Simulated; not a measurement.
# Ru2Pr2Si2, PBE: a self-consistent calculation at fixed positions

Program: an electronic-structure code (development build), plane waves with its own PAW datasets. The cell matches entry 1536472 of the Crystallography Open Database, at 0.994 times its volume per atom.

## Input

Lengths are in Å, energies in eV and positions fractional. Keys for the starting density, mixing and convergence are left out.

```yaml
crystal:
  lattice:
    - [4.183106, 0.0, 0.0]
    - [0.0, 4.183106, 0.0]
    - [0.0, 0.0, 6.865404]
  atoms:
    - { symbol: Ru, position: [0.75, 0.25, 0.0] }
    - { symbol: Ru, position: [0.25, 0.75, 0.0] }
    - { symbol: Pr, position: [0.25, 0.25, 0.676] }
    - { symbol: Pr, position: [0.75, 0.75, 0.324] }
    - { symbol: Si, position: [0.25, 0.25, 0.173] }
    - { symbol: Si, position: [0.75, 0.75, 0.827] }
kpoints:
  mp_grid: { grid: [4, 4, 3], shift: [0.0, 0.0, 0.5] }
magnetization:
  spin_polarized: false
scf:
  occupations: { method: fermi_dirac }
  lower_state_search: "off"
hamiltonian:
  pseudopotentials: { kind: paw }
  xc: pbe
basis:
  ecutwfc: 420
```

## Result

- Free energy: -26901.7672 eV per cell, -4483.6279 eV per atom (its zero depends on the PAW datasets)
- Energy extrapolated to zero smearing: -26901.3582 eV per cell
- Valence electrons: 66
- k-points at the start of the run: 12
- Spin: not polarised

Electrons near each atom are the smooth valence density's integral over a sphere (radii in Å: Ru 1.40, Pr 1.40, Si 1.40). The spheres may overlap, only waves up to 11 Å⁻¹ are summed, and the values aren't ionic charges.

| Atom | Electrons |
|---|---|
| Ru 1 | 15.49 |
| Ru 2 | 15.49 |
| Pr 3 | 10.47 |
| Pr 4 | 10.47 |
| Si 5 | 3.85 |
| Si 6 | 3.85 |

Long-wave Fourier components of the smooth valence density, as its integral over the cell times exp(-iG·r), in electrons:

| h k l | d, Å | Re | Im |
|---|---|---|---|
| 0 0 1 | 6.865 | 22.2 | 0.00 |
| 0 1 1 | 3.572 | 9.52 | 0.00 |
| 0 1 -1 | 3.572 | -9.52 | 0.00 |
| 1 0 1 | 3.572 | 9.52 | 0.00 |
| 1 0 -1 | 3.572 | -9.52 | 0.00 |
| 0 0 2 | 3.433 | 11.7 | 0.00 |
| 1 1 0 | 2.958 | 6.11 | 0.00 |
| 1 -1 0 | 2.958 | -6.11 | 0.00 |
| 1 1 1 | 2.716 | 21.1 | 0.00 |
| 1 1 -1 | 2.716 | 21.1 | 0.00 |
| 1 -1 1 | 2.716 | -21.1 | 0.00 |
| 1 -1 -1 | 2.716 | -21.1 | 0.00 |
| 0 1 2 | 2.654 | -8.45 | 0.00 |
| 0 1 -2 | 2.654 | 8.45 | 0.00 |

This state isn't known to be the ground state.
